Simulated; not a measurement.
# Mg6N6B2, PBE: a self-consistent calculation at fixed positions

Program: an electronic-structure code (development build), plane waves with its own PAW datasets. The cell is a crystal's, with a point defect. It was generated, and needn't be a real material.

## Input

Lengths are in Å, energies in eV and positions fractional. Keys for the starting density, mixing and convergence are left out.

```yaml
crystal:
  lattice:
    - [5.654987, -0.250382, -0.170278]
    - [-0.126822, 3.215601, -0.018891]
    - [-0.211947, -0.046423, 7.635881]
  atoms:
    - { symbol: Mg, position: [0.982624, 0.973433, 0.994527] }
    - { symbol: Mg, position: [0.487006, 0.964295, 0.990171] }
    - { symbol: Mg, position: [0.251081, 0.503165, 0.274683] }
    - { symbol: Mg, position: [0.734102, 0.507625, 0.267005] }
    - { symbol: Mg, position: [0.248218, 0.511556, 0.739507] }
    - { symbol: Mg, position: [0.763897, 0.470629, 0.738435] }
    - { symbol: "N", position: [0.270376, 0.486682, 0.00151] }
    - { symbol: "N", position: [0.745754, 0.489375, 0.989491] }
    - { symbol: "N", position: [0.007204, 0.990825, 0.314071] }
    - { symbol: "N", position: [0.493584, 0.995421, 0.340892] }
    - { symbol: B, position: [0.01153, 0.976091, 0.68201] }
    - { symbol: "N", position: [0.500417, 0.000427, 0.680047] }
    - { symbol: "N", position: [0.979276, 0.018759, 0.502869] }
    - { symbol: B, position: [0.488586, 0.977472, 0.523158] }
kpoints:
  mp_grid: { grid: [3, 6, 3], shift: [0.5, 0.5, 0.0] }
magnetization:
  spin_polarized: false
scf:
  occupations: { method: cold, width: 0.0216 }
  lower_state_search: "off"
hamiltonian:
  pseudopotentials: { kind: paw }
  xc: pbe
total_charge: -1
basis:
  ecutwfc: 420
```

## Result

- Free energy: -14150.6304 eV per cell, -1010.7593 eV per atom (its zero depends on the PAW datasets)
- Energy extrapolated to zero smearing: -14150.6304 eV per cell
- Valence electrons: 97
- k-points at the start of the run: 27
- Spin: not polarised

Electrons near each atom are the smooth valence density's integral over a sphere (radii in Å: Mg 1.40, N 1.02, B 1.15). The spheres may overlap, only waves up to 11 Å⁻¹ are summed, and the values aren't ionic charges.

| Atom | Electrons |
|---|---|
| Mg 1 | 9.70 |
| Mg 2 | 9.92 |
| Mg 3 | 9.73 |
| Mg 4 | 9.53 |
| Mg 5 | 9.90 |
| Mg 6 | 9.94 |
| N 7 | 5.03 |
| N 8 | 5.05 |
| N 9 | 5.12 |
| N 10 | 5.20 |
| B 11 | 3.80 |
| N 12 | 5.45 |
| N 13 | 5.21 |
| B 14 | 4.90 |

Long-wave Fourier components of the smooth valence density, as its integral over the cell times exp(-iG·r), in electrons:

| h k l | d, Å | Re | Im |
|---|---|---|---|
| 0 0 1 | 7.625 | 9.85 | 0.17 |
| 1 0 0 | 5.634 | -0.72 | 0.05 |
| 1 0 -1 | 4.664 | -0.70 | 1.26 |
| 1 0 1 | 4.409 | -1.66 | -0.42 |
| 0 0 2 | 3.813 | -9.65 | 5.25 |
| 1 0 -2 | 3.247 | 1.27 | 0.34 |
| 0 1 0 | 3.207 | -4.84 | 2.32 |
| 1 0 2 | 3.075 | 2.06 | 1.15 |
| 0 1 -1 | 2.973 | -1.64 | 3.04 |
| 0 1 1 | 2.939 | 0.85 | 1.41 |
| 1 -1 0 | 2.893 | -1.34 | 1.03 |
| 2 0 0 | 2.817 | -4.97 | 3.85 |
| 1 -1 -1 | 2.720 | 0.47 | 5.27 |
| 2 0 -1 | 2.694 | 2.94 | 3.22 |

This state isn't known to be the ground state.
